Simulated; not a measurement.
# Ho4Ge8Ir4, PBE: a self-consistent calculation at fixed positions

Program: an electronic-structure code (development build), plane waves with its own PAW datasets. The cell is strained, with displaced atoms. It was generated, and needn't be a real material.

## Input

Lengths are in Å, energies in eV and positions fractional. Keys for the starting density, mixing and convergence are left out.

```yaml
crystal:
  lattice:
    - [0.310415, 0.062643, 8.974425]
    - [4.225625, -0.070677, 0.14936]
    - [1.82451, 7.867606, -4.355772]
  atoms:
    - { symbol: Ho, position: [0.245748, 0.988838, 0.999594] }
    - { symbol: Ho, position: [0.752934, 0.989251, 0.996492] }
    - { symbol: Ge, position: [0.086765, 0.4062, 0.177398] }
    - { symbol: Ge, position: [0.907307, 0.584003, 0.828052] }
    - { symbol: Ge, position: [0.577011, 0.417452, 0.14876] }
    - { symbol: Ge, position: [0.425411, 0.576713, 0.848568] }
    - { symbol: Ho, position: [0.718524, 0.801258, 0.433363] }
    - { symbol: Ho, position: [0.282502, 0.224368, 0.564616] }
    - { symbol: Ge, position: [0.634976, 0.222064, 0.594067] }
    - { symbol: Ge, position: [0.055799, 0.795101, 0.415076] }
    - { symbol: Ge, position: [0.364026, 0.797252, 0.412196] }
    - { symbol: Ge, position: [0.96171, 0.186132, 0.598206] }
    - { symbol: Ir, position: [0.370713, 0.361036, 0.288242] }
    - { symbol: Ir, position: [0.090545, 0.650578, 0.711783] }
    - { symbol: Ir, position: [0.632056, 0.646708, 0.712922] }
    - { symbol: Ir, position: [0.914868, 0.358803, 0.285029] }
kpoints:
  mp_grid: { grid: [3, 5, 3], shift: [0.0, 0.5, 0.5] }
magnetization:
  spin_polarized: false
scf:
  occupations: { method: fermi_dirac }
  lower_state_search: "off"
hamiltonian:
  pseudopotentials: { kind: paw }
  xc: pbe
basis:
  ecutwfc: 420
```

## Result

- Free energy: -127377.5876 eV per cell, -7961.0992 eV per atom (its zero depends on the PAW datasets)
- Energy extrapolated to zero smearing: -127376.1999 eV per cell
- Valence electrons: 264
- k-points at the start of the run: 23
- Spin: not polarised

Electrons near each atom are the smooth valence density's integral over a sphere (radii in Å: Ho 1.40, Ge 1.40, Ir 1.40). The spheres may overlap, only waves up to 11 Å⁻¹ are summed, and the values aren't ionic charges.

| Atom | Electrons |
|---|---|
| Ho 1 | 18.88 |
| Ho 2 | 18.89 |
| Ge 3 | 13.62 |
| Ge 4 | 13.54 |
| Ge 5 | 13.04 |
| Ge 6 | 13.04 |
| Ho 7 | 19.10 |
| Ho 8 | 19.18 |
| Ge 9 | 13.47 |
| Ge 10 | 13.37 |
| Ge 11 | 13.43 |
| Ge 12 | 13.41 |
| Ir 13 | 16.33 |
| Ir 14 | 16.33 |
| Ir 15 | 16.48 |
| Ir 16 | 16.34 |

Long-wave Fourier components of the smooth valence density, as its integral over the cell times exp(-iG·r), in electrons:

| h k l | d, Å | Re | Im |
|---|---|---|---|
| 0 0 1 | 7.930 | -28.0 | 1.48 |
| 1 0 0 | 7.853 | 5.02 | -1.08 |
| 1 0 -1 | 7.747 | 5.72 | 2.50 |
| 1 0 1 | 4.585 | -10.9 | 2.32 |
| 1 0 -2 | 4.521 | -10.3 | -0.68 |
| 2 0 -1 | 4.479 | -23.6 | 2.28 |
| 0 1 0 | 4.110 | -17.3 | 1.61 |
| 0 1 1 | 4.040 | -20.9 | 1.68 |
| 0 0 2 | 3.965 | 7.51 | -0.02 |
| 2 0 0 | 3.926 | -14.1 | -2.29 |
| 1 1 0 | 3.922 | -11.1 | 1.44 |
| 2 0 -2 | 3.873 | -9.34 | 2.22 |
| 1 -1 -1 | 3.715 | -15.5 | -3.12 |
| 1 1 -1 | 3.551 | 11.1 | -4.56 |

This state isn't known to be the ground state.
